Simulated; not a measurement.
# ScMn4In8, PBE: a self-consistent calculation at fixed positions

Program: an electronic-structure code (development build), plane waves with its own PAW datasets. The cell is a known structure type with other elements put in, then strained and with its atoms displaced. It was generated, and needn't be a real material.

## Input

Lengths are in Å, energies in eV and positions fractional. Keys for the starting density, mixing and convergence are left out.

```yaml
crystal:
  lattice:
    - [-0.008465, -0.10574, 5.634655]
    - [5.005889, -5.23849, 2.901611]
    - [4.816209, 5.040345, -2.916279]
  atoms:
    - { symbol: Sc, position: [0.958384, 0.991345, 0.014742] }
    - { symbol: Mn, position: [0.490095, 0.98846, 0.512822] }
    - { symbol: Mn, position: [0.461409, 0.541549, 0.959281] }
    - { symbol: Mn, position: [0.090287, 0.981954, 0.489737] }
    - { symbol: Mn, position: [0.008017, 0.467709, 0.013548] }
    - { symbol: In, position: [0.520276, 0.798102, 0.760098] }
    - { symbol: In, position: [0.246954, 0.187088, 0.756875] }
    - { symbol: In, position: [0.530077, 0.20735, 0.229812] }
    - { symbol: In, position: [0.679584, 0.785636, 0.214702] }
    - { symbol: In, position: [0.026301, 0.368354, 0.359513] }
    - { symbol: In, position: [0.377655, 0.619451, 0.341016] }
    - { symbol: In, position: [0.004871, 0.701843, 0.707028] }
    - { symbol: In, position: [0.693749, 0.310955, 0.697495] }
kpoints:
  mp_grid: { grid: [4, 3, 3], shift: [0.5, 0.5, 0.5] }
magnetization:
  spin_polarized: false
scf:
  occupations: { method: fermi_dirac }
  lower_state_search: "off"
hamiltonian:
  pseudopotentials: { kind: paw }
  xc: pbe
basis:
  ecutwfc: 420
```

## Result

- Free energy: -62507.7901 eV per cell, -4808.2915 eV per atom (its zero depends on the PAW datasets)
- Energy extrapolated to zero smearing: -62507.4873 eV per cell
- Valence electrons: 175
- k-points at the start of the run: 18
- Spin: not polarised

Electrons near each atom are the smooth valence density's integral over a sphere (radii in Å: Sc 1.40, Mn 1.40, In 1.40). The spheres may overlap, only waves up to 11 Å⁻¹ are summed, and the values aren't ionic charges.

| Atom | Electrons |
|---|---|
| Sc 1 | 9.29 |
| Mn 2 | 14.57 |
| Mn 3 | 14.27 |
| Mn 4 | 14.60 |
| Mn 5 | 14.19 |
| In 6 | 11.70 |
| In 7 | 11.66 |
| In 8 | 11.45 |
| In 9 | 11.48 |
| In 10 | 11.40 |
| In 11 | 11.43 |
| In 12 | 11.58 |
| In 13 | 11.49 |

Long-wave Fourier components of the smooth valence density, as its integral over the cell times exp(-iG·r), in electrons:

| h k l | d, Å | Re | Im |
|---|---|---|---|
| 0 1 0 | 7.205 | -0.25 | 4.12 |
| 0 0 1 | 6.924 | -5.98 | 5.44 |
| 0 1 -1 | 5.081 | -28.5 | -3.22 |
| 1 1 -1 | 5.005 | -4.40 | 5.89 |
| 0 1 1 | 4.908 | -32.0 | 5.89 |
| 1 0 -1 | 4.894 | -0.38 | 7.67 |
| 1 1 0 | 4.876 | -7.81 | -8.97 |
| 1 0 0 | 4.851 | -8.42 | -6.59 |
| 1 2 -1 | 3.613 | -3.29 | 29.0 |
| 0 2 0 | 3.602 | 8.05 | 3.00 |
| 1 1 -2 | 3.546 | 4.62 | -16.8 |
| 1 2 0 | 3.533 | -2.27 | -0.16 |
| 1 -1 0 | 3.503 | -0.73 | 7.57 |
| 1 -1 -1 | 3.490 | -1.89 | 12.6 |

This state isn't known to be the ground state.
